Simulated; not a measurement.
# EuSi2Al2, r2SCAN: a self-consistent calculation at fixed positions

Program: an electronic-structure code (development build), plane waves with its own PAW datasets. The cell matches entry 1519097 of the Crystallography Open Database, at 1.042 times its volume per atom.

## Input

Lengths are in Å, energies in eV and positions fractional. Keys for the starting density, mixing and convergence are left out.

```yaml
crystal:
  lattice:
    - [2.119293, 3.670722, 0.0]
    - [-2.119293, 3.670722, 0.0]
    - [0.0, 0.0, 7.358981]
  atoms:
    - { symbol: Eu, position: [0.0, 0.0, 0.0] }
    - { symbol: Si, position: [0.33333, 0.33334, 0.2617] }
    - { symbol: Si, position: [0.66667, 0.66666, 0.7383] }
    - { symbol: Al, position: [0.33333, 0.33334, 0.6298] }
    - { symbol: Al, position: [0.66667, 0.66666, 0.3702] }
kpoints:
  mp_grid: { grid: [5, 5, 3], shift: [0.0, 0.0, 0.0] }
magnetization:
  spin_polarized: false
scf:
  occupations: { method: cold, width: 0.249 }
hamiltonian:
  pseudopotentials: { kind: paw }
  xc: r2scan
basis:
  ecutwfc: 500
```

## Result

- Free energy: -11133.5658 eV per cell, -2226.7132 eV per atom (its zero depends on the PAW datasets)
- Energy extrapolated to zero smearing: -11133.5433 eV per cell
- Valence electrons: 31
- k-points at the start of the run: 38 (the crystal's symmetry wasn't imposed)
- Spin: not polarised

Electrons near each atom are the smooth valence density's integral over a sphere (radii in Å: Eu 1.40, Si 1.40, Al 1.40). The spheres may overlap, only waves up to 11 Å⁻¹ are summed, and the values aren't ionic charges.

| Atom | Electrons |
|---|---|
| Eu 1 | 14.68 |
| Si 2 | 3.37 |
| Si 3 | 3.37 |
| Al 4 | 1.99 |
| Al 5 | 1.99 |

Long-wave Fourier components of the smooth valence density, as its integral over the cell times exp(-iG·r), in electrons:

| h k l | d, Å | Re | Im |
|---|---|---|---|
| 0 0 1 | 7.359 | 11.5 | 0.00 |
| 0 0 2 | 3.679 | 7.54 | 0.00 |
| 0 1 0 | 3.671 | 8.52 | 0.00 |
| 1 0 0 | 3.671 | 8.52 | 0.00 |
| 1 1 0 | 3.671 | 8.52 | 0.00 |
| 0 1 1 | 3.285 | 9.30 | 0.00 |
| 0 1 -1 | 3.285 | 12.5 | 0.00 |
| 1 0 1 | 3.285 | 9.30 | 0.00 |
| 1 0 -1 | 3.285 | 12.5 | 0.00 |
| 1 1 1 | 3.285 | 12.5 | 0.00 |
| 1 1 -1 | 3.285 | 9.30 | 0.00 |
| 0 1 2 | 2.599 | 8.90 | 0.00 |
| 0 1 -2 | 2.599 | 9.14 | 0.00 |
| 1 0 2 | 2.599 | 8.90 | 0.00 |

A later search on this cell and these settings reached a state 1.3 meV per atom lower, so the state above isn't the ground state.
